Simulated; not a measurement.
# Na2Yb2S2, r2SCAN: a self-consistent calculation at fixed positions

Program: an electronic-structure code (development build), plane waves with its own PAW datasets. The cell is a known structure type with other elements put in, at an estimated volume. It was generated, and needn't be a real material.

## Input

Lengths are in Å, energies in eV and positions fractional. Keys for the starting density, mixing and convergence are left out.

```yaml
crystal:
  lattice:
    - [2.605743, 4.513275, 0.0]
    - [-2.605743, 4.513275, 0.0]
    - [0.0, 0.0, 8.5589]
  atoms:
    - { symbol: Na, position: [0.0, 0.0, 0.0] }
    - { symbol: Na, position: [0.0, 0.0, 0.5] }
    - { symbol: Yb, position: [0.6667, 0.6666, 0.25] }
    - { symbol: Yb, position: [0.3334, 0.3333, 0.75] }
    - { symbol: S, position: [0.3333, 0.3334, 0.25] }
    - { symbol: S, position: [0.6666, 0.6667, 0.75] }
kpoints:
  mp_grid: { grid: [4, 4, 2], shift: [0.0, 0.0, 0.0] }
magnetization:
  spin_polarized: false
scf:
  occupations: { method: cold, width: 0.1331 }
  lower_state_search: "off"
hamiltonian:
  pseudopotentials: { kind: paw }
  xc: r2scan
basis:
  ecutwfc: 500
```

## Result

- Free energy: -32404.9019 eV per cell, -5400.8170 eV per atom (its zero depends on the PAW datasets)
- Energy extrapolated to zero smearing: -32404.8975 eV per cell
- Valence electrons: 78
- k-points at the start of the run: 14
- Spin: not polarised

Electrons near each atom are the smooth valence density's integral over a sphere (radii in Å: Na 1.40, Yb 1.40, S 1.32). The spheres may overlap, only waves up to 11 Å⁻¹ are summed, and the values aren't ionic charges.

| Atom | Electrons |
|---|---|
| Na 1 | 8.19 |
| Na 2 | 8.19 |
| Yb 3 | 21.94 |
| Yb 4 | 21.94 |
| S 5 | 5.17 |
| S 6 | 5.17 |

Long-wave Fourier components of the smooth valence density, as its integral over the cell times exp(-iG·r), in electrons:

| h k l | d, Å | Re | Im |
|---|---|---|---|
| 0 1 0 | 4.513 | -8.97 | 0.00 |
| 1 0 0 | 4.513 | -8.97 | 0.00 |
| 1 1 0 | 4.513 | -8.96 | 0.00 |
| 0 0 2 | 4.279 | -32.1 | 0.00 |
| 0 1 1 | 3.992 | 25.8 | 0.01 |
| 0 1 -1 | 3.992 | -25.8 | -0.01 |
| 1 0 1 | 3.992 | 25.8 | -0.01 |
| 1 0 -1 | 3.992 | -25.8 | 0.01 |
| 1 1 1 | 3.992 | -25.8 | 0.00 |
| 1 1 -1 | 3.992 | 25.8 | 0.00 |
| 0 1 2 | 3.105 | 33.1 | 0.00 |
| 0 1 -2 | 3.105 | 33.1 | 0.00 |
| 1 0 2 | 3.105 | 33.1 | 0.00 |
| 1 0 -2 | 3.105 | 33.1 | 0.00 |

This state isn't known to be the ground state.
